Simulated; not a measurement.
# Re3Pb9, a composed functional: a self-consistent calculation at fixed positions

Program: an electronic-structure code (development build), plane waves with its own PAW datasets. The cell is a slab in vacuum. It was generated, and needn't be a real material.

## Input

Lengths are in Å, energies in eV and positions fractional. Keys for the starting density, mixing and convergence are left out.

```yaml
crystal:
  lattice:
    - [4.821083, 0.0, 0.0]
    - [-0.082144, -4.916165, 0.0]
    - [0.0, 0.0, 26.884531]
  atoms:
    - { symbol: Re, position: [0.92174, 0.006122, 0.133068] }
    - { symbol: Re, position: [0.905685, 0.034125, 0.315865] }
    - { symbol: Re, position: [0.736471, 0.061101, 0.506493] }
    - { symbol: Pb, position: [0.495423, 0.541227, 0.127744] }
    - { symbol: Pb, position: [0.347756, 0.508512, 0.329576] }
    - { symbol: Pb, position: [0.271832, 0.510111, 0.501351] }
    - { symbol: Pb, position: [0.478502, 0.996346, 0.044465] }
    - { symbol: Pb, position: [0.417569, 0.988792, 0.226528] }
    - { symbol: Pb, position: [0.352434, 0.037674, 0.411817] }
    - { symbol: Pb, position: [0.973831, 0.447303, 0.043225] }
    - { symbol: Pb, position: [0.952079, 0.458297, 0.237065] }
    - { symbol: Pb, position: [0.859309, 0.555596, 0.41114] }
kpoints:
  mp_grid: { grid: [4, 4, 1], shift: [0.5, 0.0, 0.0] }
magnetization:
  spin_polarized: false
scf:
  occupations: { method: fermi_dirac }
  lower_state_search: "off"
hamiltonian:
  pseudopotentials: { kind: paw }
  xc:
    exchange: { pbe: { weight: 1.0, kappa: 1.099, mu: 0.1169 } }
    correlation: pbe
basis:
  ecutwfc: 420
```

## Result

- Free energy: -137686.7847 eV per cell, -11473.8987 eV per atom (its zero depends on the PAW datasets)
- Energy extrapolated to zero smearing: -137686.4450 eV per cell
- Valence electrons: 171
- k-points at the start of the run: 8
- Spin: not polarised

Electrons near each atom are the smooth valence density's integral over a sphere (radii in Å: Re 1.40, Pb 1.40). The spheres may overlap, only waves up to 11 Å⁻¹ are summed, and the values aren't ionic charges.

| Atom | Electrons |
|---|---|
| Re 1 | 13.07 |
| Re 2 | 13.11 |
| Re 3 | 13.03 |
| Pb 4 | 11.94 |
| Pb 5 | 11.96 |
| Pb 6 | 11.89 |
| Pb 7 | 11.93 |
| Pb 8 | 11.90 |
| Pb 9 | 11.94 |
| Pb 10 | 11.93 |
| Pb 11 | 11.95 |
| Pb 12 | 11.94 |

Long-wave Fourier components of the smooth valence density, as its integral over the cell times exp(-iG·r), in electrons:

| h k l | d, Å | Re | Im |
|---|---|---|---|
| 0 0 1 | 26.884 | -15.5 | -95.8 |
| 0 0 2 | 13.442 | 17.6 | -3.37 |
| 0 0 3 | 8.961 | -10.1 | -29.9 |
| 0 0 4 | 6.721 | 11.6 | -15.0 |
| 0 0 5 | 5.377 | -17.0 | -11.6 |
| 0 1 0 | 4.916 | 3.70 | -7.53 |
| 0 1 1 | 4.836 | -0.34 | -0.85 |
| 0 1 -1 | 4.836 | 4.18 | 4.60 |
| 1 0 0 | 4.820 | 2.01 | 2.10 |
| 1 0 1 | 4.745 | -0.05 | -0.71 |
| 1 0 -1 | 4.745 | 0.39 | 8.59 |
| 0 1 2 | 4.617 | -1.60 | -6.60 |
| 0 1 -2 | 4.617 | -2.36 | 1.45 |
| 1 0 2 | 4.537 | 0.33 | 6.62 |

This state isn't known to be the ground state.
